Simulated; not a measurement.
# Cr6Pt2, PBE with spin-orbit coupling: a self-consistent calculation at fixed positions

Program: an electronic-structure code (development build), plane waves with its own PAW datasets. The cell is strained, with displaced atoms. It was generated, and needn't be a real material.

## Input

Lengths are in Å, energies in eV and positions fractional. Keys for the starting density, mixing and convergence are left out.

```yaml
crystal:
  lattice:
    - [4.721016, 0.019473, 0.05573]
    - [0.019473, 4.755682, 0.025432]
    - [0.05573, 0.025432, 4.791759]
  atoms:
    - { symbol: Cr, position: [0.241765, 0.966665, 0.476993], spin: 3, spin_axis: [0.78629, -0.60564, 0.12223] }
    - { symbol: Cr, position: [0.478377, 0.767223, 0.996913], spin: 3, spin_axis: [0.78629, -0.60564, 0.12223] }
    - { symbol: Cr, position: [0.74749, 0.00769, 0.486232], spin: 3, spin_axis: [0.78629, -0.60564, 0.12223] }
    - { symbol: Cr, position: [0.489638, 0.212271, 0.989114], spin: 3, spin_axis: [0.78629, -0.60564, 0.12223] }
    - { symbol: Cr, position: [0.966322, 0.485901, 0.758162], spin: 3, spin_axis: [0.78629, -0.60564, 0.12223] }
    - { symbol: Cr, position: [0.994004, 0.517457, 0.240398], spin: 3, spin_axis: [0.78629, -0.60564, 0.12223] }
    - { symbol: Pt, position: [0.976468, 0.958246, 0.974795] }
    - { symbol: Pt, position: [0.519964, 0.48387, 0.471847] }
kpoints:
  mp_grid: { grid: [4, 4, 4], shift: [0.5, 0.5, 0.5] }
magnetization:
  noncollinear: true
  spin_orbit: true
scf:
  occupations: { method: fermi_dirac }
hamiltonian:
  pseudopotentials: { kind: paw_fr }
  xc: pbe
basis:
  ecutwfc: 420
```

## Result

- Free energy: -45382.2289 eV per cell, -5672.7786 eV per atom (its zero depends on the PAW datasets)
- Energy extrapolated to zero smearing: -45382.1082 eV per cell
- Valence electrons: 120
- k-points at the start of the run: 64
- Spin: spinor wavefunctions
- Total spin moment of the cell: about (0.0, 0.1, 0.0) μB

Electrons near each atom are the smooth valence density's integral over a sphere (radii in Å: Cr 1.40, Pt 1.40). The spheres may overlap, only waves up to 11 Å⁻¹ are summed, and the values aren't ionic charges. The spin moments are the program's own, under a smooth weight round each atom that overlaps its neighbours', so an atom can show some of a neighbour's spin and they needn't add up to the total.

| Atom | Electrons | Spin moment (x, y, z), μB |
|---|---|---|
| Cr 1 | 13.62 | -1.22, 0.32, 0.95 |
| Cr 2 | 13.87 | -0.66, 1.06, 0.14 |
| Cr 3 | 13.74 | 1.17, -0.32, -0.86 |
| Cr 4 | 13.74 | 0.81, -1.07, -0.24 |
| Cr 5 | 13.66 | -0.96, 0.38, 1.25 |
| Cr 6 | 13.74 | 0.90, -0.26, -1.22 |
| Pt 7 | 17.41 | 0.00, 0.02, -0.01 |
| Pt 8 | 17.27 | 0.02, 0.00, -0.01 |

Long-wave Fourier components of the smooth valence density, as the integral over the cell of the density times exp(-iG·r), in electrons:

| h k l | d, Å | Re | Im |
|---|---|---|---|
| 0 0 1 | 4.791 | 1.50 | -1.95 |
| 0 1 0 | 4.755 | 3.46 | 4.69 |
| 1 0 0 | 4.720 | 0.23 | 4.53 |
| 1 0 1 | 3.402 | 1.78 | 1.10 |
| 0 1 1 | 3.393 | 7.72 | 4.74 |
| 1 1 0 | 3.364 | 3.32 | 2.09 |
| 0 1 -1 | 3.357 | 3.54 | 1.16 |
| 1 -1 0 | 3.337 | -3.00 | -6.81 |
| 1 0 -1 | 3.324 | 6.18 | -4.47 |
| 1 1 1 | 2.784 | -5.10 | 2.84 |
| 1 -1 1 | 2.750 | -3.05 | 0.61 |
| 1 -1 -1 | 2.726 | -2.04 | 0.75 |
| 1 1 -1 | 2.722 | -8.38 | 3.71 |
| 0 0 2 | 2.395 | 31.2 | 10.4 |

This state isn't known to be the ground state.
